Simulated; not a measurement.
# Ni4O6Au4, PBE +U: a self-consistent calculation at fixed positions

Program: an electronic-structure code (development build), plane waves with its own PAW datasets. The cell is a known structure type with other elements put in, at an estimated volume. It was generated, and needn't be a real material.

## Input

Lengths are in Å, energies in eV and positions fractional. Keys for the starting density, mixing and convergence are left out.

```yaml
crystal:
  lattice:
    - [0.0, 5.77129384, 0.0]
    - [5.77129384, 0.0, 0.0]
    - [2.88564742, 2.88564742, -5.23953565]
  atoms:
    - { symbol: Ni, position: [0.5, 0.5, 0.0], spin: 2.0 }
    - { symbol: Ni, position: [0.5, 0.0, 0.5], spin: 2.0 }
    - { symbol: Ni, position: [0.0, 0.5, 0.0], spin: -2.0 }
    - { symbol: Ni, position: [0.5, 0.5, 0.5], spin: -2.0 }
    - { symbol: O, position: [0.394, 0.144, 0.712], spin: 0.0 }
    - { symbol: O, position: [0.144, 0.394, 0.212], spin: 0.0 }
    - { symbol: O, position: [0.606, 0.856, 0.288], spin: 0.0 }
    - { symbol: O, position: [0.856, 0.606, 0.788], spin: 0.0 }
    - { symbol: Au, position: [0.0, 0.0, 0.0], spin: 0.0 }
    - { symbol: Au, position: [0.0, 0.5, 0.5], spin: 0.0 }
    - { symbol: Au, position: [0.5, 0.0, 0.0], spin: 0.0 }
    - { symbol: Au, position: [0.0, 0.0, 0.5], spin: 0.0 }
    - { symbol: O, position: [0.625, 0.375, 0.25], spin: 0.0 }
    - { symbol: O, position: [0.375, 0.625, 0.75], spin: 0.0 }
kpoints:
  mp_grid: { grid: [4, 4, 4], shift: [0.0, 0.0, 0.5] }
magnetization:
  spin_polarized: true
scf:
  occupations: { method: fermi_dirac, width: 0.0234 }
hamiltonian:
  pseudopotentials: { kind: paw }
  xc: pbe
  hubbard: { projectors: atomic, sites: [{ species: Ni, l: d, u_eff: 6.88 }] }
basis:
  ecutwfc: 420
```

## Result

- Free energy: -79341.8548 eV per cell, -5667.2753 eV per atom (its zero depends on the PAW datasets)
- Energy extrapolated to zero smearing: -79341.8548 eV per cell
- Valence electrons: 184
- k-points at the start of the run: 20
- Spin: collinear
- Total spin moment of the cell: about 0.0 μB

Electrons near each atom are the smooth valence density's integral over a sphere (radii in Å: Ni 1.38, O 0.95, Au 1.40). The spheres may overlap, only waves up to 11 Å⁻¹ are summed, and the values aren't ionic charges. The spin moments are the program's own, from other spheres that don't overlap.

| Atom | Electrons | Spin moment, μB |
|---|---|---|
| Ni 1 | 18.48 | 0.02 |
| Ni 2 | 18.48 | 0.02 |
| Ni 3 | 18.48 | -0.02 |
| Ni 4 | 18.48 | -0.02 |
| O 5 | 5.75 | 0.00 |
| O 6 | 5.75 | 0.00 |
| O 7 | 5.75 | 0.00 |
| O 8 | 5.75 | 0.00 |
| Au 9 | 17.88 | 0.00 |
| Au 10 | 17.88 | 0.00 |
| Au 11 | 17.88 | 0.00 |
| Au 12 | 17.88 | 0.00 |
| O 13 | 5.68 | 0.00 |
| O 14 | 5.68 | 0.00 |

Long-wave Fourier components of the smooth valence density, as its integral over the cell times exp(-iG·r), in electrons:

| h k l | d, Å | Re | Im |
|---|---|---|---|
| 0 1 0 | 5.055 | -9.93 | 0.00 |
| 1 0 0 | 5.055 | -9.93 | 0.00 |
| 0 1 1 | 5.055 | -9.93 | 0.00 |
| 1 0 1 | 5.055 | 9.93 | 0.00 |
| 1 1 0 | 3.220 | -8.28 | 0.00 |
| 1 -1 1 | 3.220 | 8.28 | 0.00 |
| 1 -1 -1 | 3.220 | -8.28 | 0.00 |
| 1 1 2 | 3.220 | 8.28 | 0.00 |
| 0 1 -1 | 2.988 | -2.01 | 0.00 |
| 1 0 -1 | 2.988 | 2.01 | 0.00 |
| 0 1 2 | 2.988 | -2.01 | 0.00 |
| 1 0 2 | 2.988 | -2.01 | 0.00 |
| 0 2 1 | 2.886 | 25.4 | 0.00 |
| 2 0 1 | 2.886 | -25.4 | 0.00 |

This state isn't known to be the ground state.
